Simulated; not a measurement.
# Ca2O6Si2, PBE: a self-consistent calculation at fixed positions

Program: an electronic-structure code (development build), plane waves with its own PAW datasets. The cell is a known structure type with other elements put in, then strained and with its atoms displaced. It was generated, and needn't be a real material.

## Input

Lengths are in Å, energies in eV and positions fractional. Keys for the starting density, mixing and convergence are left out.

```yaml
crystal:
  lattice:
    - [-0.086371, 3.75926, 3.686894]
    - [3.872187, -0.08502, 3.685543]
    - [3.893335, 3.779058, -0.106169]
  atoms:
    - { symbol: Ca, position: [0.014222, 0.994511, 0.999841] }
    - { symbol: O, position: [0.01282, 0.935391, 0.512471] }
    - { symbol: O, position: [0.479542, 0.524611, 0.002006] }
    - { symbol: O, position: [0.471776, 0.036455, 0.054193] }
    - { symbol: O, position: [0.971982, 0.522303, 0.515781] }
    - { symbol: O, position: [0.499027, 0.055052, 0.505459] }
    - { symbol: O, position: [0.005473, 0.492478, 0.98984] }
    - { symbol: Ca, position: [0.45733, 0.457383, 0.530715] }
    - { symbol: Si, position: [0.291239, 0.188776, 0.24182] }
    - { symbol: Si, position: [0.805179, 0.757137, 0.738888] }
kpoints:
  mp_grid: { grid: [4, 4, 4], shift: [0.5, 0.5, 0.0] }
magnetization:
  spin_polarized: false
scf:
  occupations: { method: fermi_dirac }
  lower_state_search: "off"
hamiltonian:
  pseudopotentials: { kind: paw }
  xc: pbe
basis:
  ecutwfc: 420
```

## Result

- Free energy: -8315.7384 eV per cell, -831.5738 eV per atom (its zero depends on the PAW datasets)
- Energy extrapolated to zero smearing: -8315.7382 eV per cell
- Valence electrons: 64
- k-points at the start of the run: 32
- Spin: not polarised

Electrons near each atom are the smooth valence density's integral over a sphere (radii in Å: Ca 1.40, O 0.95, Si 1.40). The spheres may overlap, only waves up to 11 Å⁻¹ are summed, and the values aren't ionic charges.

| Atom | Electrons |
|---|---|
| Ca 1 | 8.38 |
| O 2 | 5.99 |
| O 3 | 5.65 |
| O 4 | 6.08 |
| O 5 | 5.70 |
| O 6 | 5.75 |
| O 7 | 5.77 |
| Ca 8 | 8.59 |
| Si 9 | 6.38 |
| Si 10 | 6.16 |

Long-wave Fourier components of the smooth valence density, as its integral over the cell times exp(-iG·r), in electrons:

| h k l | d, Å | Re | Im |
|---|---|---|---|
| 0 0 1 | 4.473 | -0.20 | 1.04 |
| 0 1 0 | 4.439 | 0.02 | -1.11 |
| 1 0 0 | 4.437 | 0.34 | -4.00 |
| 1 1 1 | 4.308 | -0.10 | -4.93 |
| 0 1 1 | 3.924 | -0.03 | -3.56 |
| 1 0 1 | 3.810 | 0.28 | 1.34 |
| 1 1 0 | 3.737 | -0.70 | 6.65 |
| 1 -1 0 | 2.758 | 3.02 | -6.47 |
| 1 0 -1 | 2.746 | 3.06 | -3.02 |
| 1 1 2 | 2.710 | 4.36 | 5.71 |
| 0 1 -1 | 2.706 | 3.21 | 2.92 |
| 1 2 1 | 2.669 | 2.52 | 2.32 |
| 2 1 1 | 2.631 | 1.99 | 1.50 |
| 1 -1 -1 | 2.373 | 0.58 | 1.82 |

This state isn't known to be the ground state.
